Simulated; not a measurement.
# LaOCN, a composed functional: a self-consistent calculation at fixed positions

Program: an electronic-structure code (development build), plane waves with its own PAW datasets. The cell is a known structure type with other elements put in, then strained and with its atoms displaced. It was generated, and needn't be a real material.

## Input

Lengths are in Å, energies in eV and positions fractional. Keys for the starting density, mixing and convergence are left out.

```yaml
crystal:
  lattice:
    - [1.139097, -3.558509, 0.006582]
    - [0.046197, 2.016645, -3.21912]
    - [4.453675, 3.669408, -0.020232]
  atoms:
    - { symbol: La, position: [0.49673, 0.513997, 0.459685] }
    - { symbol: O, position: [0.938677, 0.087096, 0.757218] }
    - { symbol: C, position: [0.976761, 0.981683, 0.98191] }
    - { symbol: "N", position: [0.080835, 0.906017, 0.230161] }
kpoints:
  mp_grid: { grid: [6, 6, 4], shift: [0.5, 0.0, 0.5] }
magnetization:
  spin_polarized: false
scf:
  occupations: { method: fermi_dirac }
  lower_state_search: "off"
hamiltonian:
  pseudopotentials: { kind: paw }
  xc: { exchange: { pbe: 0.56, slater: 0.44 }, correlation: pbesol }
basis:
  ecutwfc: 420
```

## Result

- Free energy: -7339.4750 eV per cell, -1834.8687 eV per atom (its zero depends on the PAW datasets)
- Energy extrapolated to zero smearing: -7339.4392 eV per cell
- Valence electrons: 26
- k-points at the start of the run: 72
- Spin: not polarised

Electrons near each atom are the smooth valence density's integral over a sphere (radii in Å: La 1.40, O 0.95, C 1.06, N 1.02). The spheres may overlap, only waves up to 11 Å⁻¹ are summed, and the values aren't ionic charges.

| Atom | Electrons |
|---|---|
| La 1 | 8.36 |
| O 2 | 6.03 |
| C 3 | 5.27 |
| N 4 | 5.21 |

Long-wave Fourier components of the smooth valence density, as its integral over the cell times exp(-iG·r), in electrons:

| h k l | d, Å | Re | Im |
|---|---|---|---|
| 0 0 1 | 5.248 | -3.42 | -0.62 |
| 1 -1 -1 | 3.222 | 4.97 | -0.85 |
| 0 1 0 | 3.214 | 4.63 | 0.31 |
| 1 0 0 | 3.134 | 5.08 | 0.23 |
| 1 0 -1 | 3.030 | 9.93 | -2.08 |
| 0 1 1 | 3.029 | 10.8 | 2.23 |
| 1 -1 0 | 2.970 | 10.1 | 0.98 |
| 0 0 2 | 2.624 | -2.38 | 1.53 |
| 1 -1 -2 | 2.566 | 1.79 | -1.92 |
| 0 1 -1 | 2.521 | 1.23 | -1.69 |
| 1 0 1 | 2.445 | 1.84 | 2.08 |
| 1 0 -2 | 2.302 | -5.62 | 1.13 |
| 0 1 2 | 2.272 | -5.18 | -0.18 |
| 1 -1 1 | 2.220 | -5.24 | 0.29 |

This state isn't known to be the ground state.
